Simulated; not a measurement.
# V2N4Cs2, PBE with spin-orbit coupling: a self-consistent calculation at fixed positions

Program: an electronic-structure code (development build), plane waves with its own PAW datasets. The cell is a known structure type with other elements put in, at an estimated volume. It was generated, and needn't be a real material.

## Input

Lengths are in Å, energies in eV and positions fractional. Keys for the starting density, mixing and convergence are left out.

```yaml
crystal:
  lattice:
    - [5.34222224, 0.0, 0.0]
    - [2.67111112, -6.23770996, 0.0]
    - [0.0, 0.0, -5.55713974]
  atoms:
    - { symbol: V, position: [0.0, 0.0, 0.75], spin: 2, spin_axis: [0.0, 0.0, -1.0] }
    - { symbol: V, position: [0.0, 0.0, 0.25], spin: 2, spin_axis: [0.0, 0.0, -1.0] }
    - { symbol: "N", position: [0.103, 0.794, 0.0] }
    - { symbol: "N", position: [0.897, 0.206, 0.5] }
    - { symbol: "N", position: [0.897, 0.206, 0.0] }
    - { symbol: "N", position: [0.103, 0.794, 0.5] }
    - { symbol: Cs, position: [0.319, 0.362, 0.75] }
    - { symbol: Cs, position: [0.681, 0.638, 0.25] }
kpoints:
  mp_grid: { grid: [4, 3, 3], shift: [0.0, 0.5, 0.5] }
magnetization:
  noncollinear: true
  spin_orbit: true
scf:
  occupations: { method: fermi_dirac }
hamiltonian:
  pseudopotentials: { kind: paw_fr }
  xc: pbe
basis:
  ecutwfc: 420
```

## Result

- Free energy: -18710.4584 eV per cell, -2338.8073 eV per atom (its zero depends on the PAW datasets)
- Energy extrapolated to zero smearing: -18710.3990 eV per cell
- Valence electrons: 64
- k-points at the start of the run: 14
- Spin: spinor wavefunctions
- Total spin moment of the cell: about (0.0, 0.0, 0.0) μB

Electrons near each atom are the smooth valence density's integral over a sphere (radii in Å: V 1.40, N 1.02, Cs 1.40). The spheres may overlap, only waves up to 11 Å⁻¹ are summed, and the values aren't ionic charges. The spin moments are the program's own, under a smooth weight round each atom that overlaps its neighbours', so an atom can show some of a neighbour's spin and they needn't add up to the total.

| Atom | Electrons | Spin moment (x, y, z), μB |
|---|---|---|
| V 1 | 13.23 | 0.00, 0.00, -0.64 |
| V 2 | 13.23 | 0.00, 0.00, -0.64 |
| N 3 | 4.78 | 0.00, 0.00, 0.40 |
| N 4 | 4.78 | 0.00, 0.00, 0.40 |
| N 5 | 4.78 | 0.00, 0.00, 0.40 |
| N 6 | 4.78 | 0.00, 0.00, 0.40 |
| Cs 7 | 6.71 | 0.00, 0.00, 0.00 |
| Cs 8 | 6.71 | 0.00, 0.00, 0.00 |

Long-wave Fourier components of the smooth valence density, as its integral over the cell times exp(-iG·r), in electrons:

| h k l | d, Å | Re | Im |
|---|---|---|---|
| 0 1 0 | 6.238 | 19.1 | 0.00 |
| 1 0 0 | 4.911 | 30.8 | 0.00 |
| 1 1 0 | 4.911 | 30.8 | 0.00 |
| 0 1 1 | 4.149 | 7.53 | 0.00 |
| 0 1 -1 | 4.149 | -7.53 | 0.00 |
| 1 0 1 | 3.680 | 7.73 | 0.00 |
| 1 0 -1 | 3.680 | -7.73 | 0.00 |
| 1 1 1 | 3.680 | -7.73 | 0.00 |
| 1 1 -1 | 3.680 | 7.73 | 0.00 |
| 1 2 0 | 3.281 | 18.9 | 0.00 |
| 1 -1 0 | 3.281 | 18.9 | 0.00 |
| 0 2 0 | 3.119 | 3.54 | 0.00 |
| 1 2 1 | 2.826 | 1.39 | 0.00 |
| 1 2 -1 | 2.826 | -1.39 | 0.00 |

A later search on this cell and these settings reached a state 1.8 meV per atom lower, so the state above isn't the ground state.
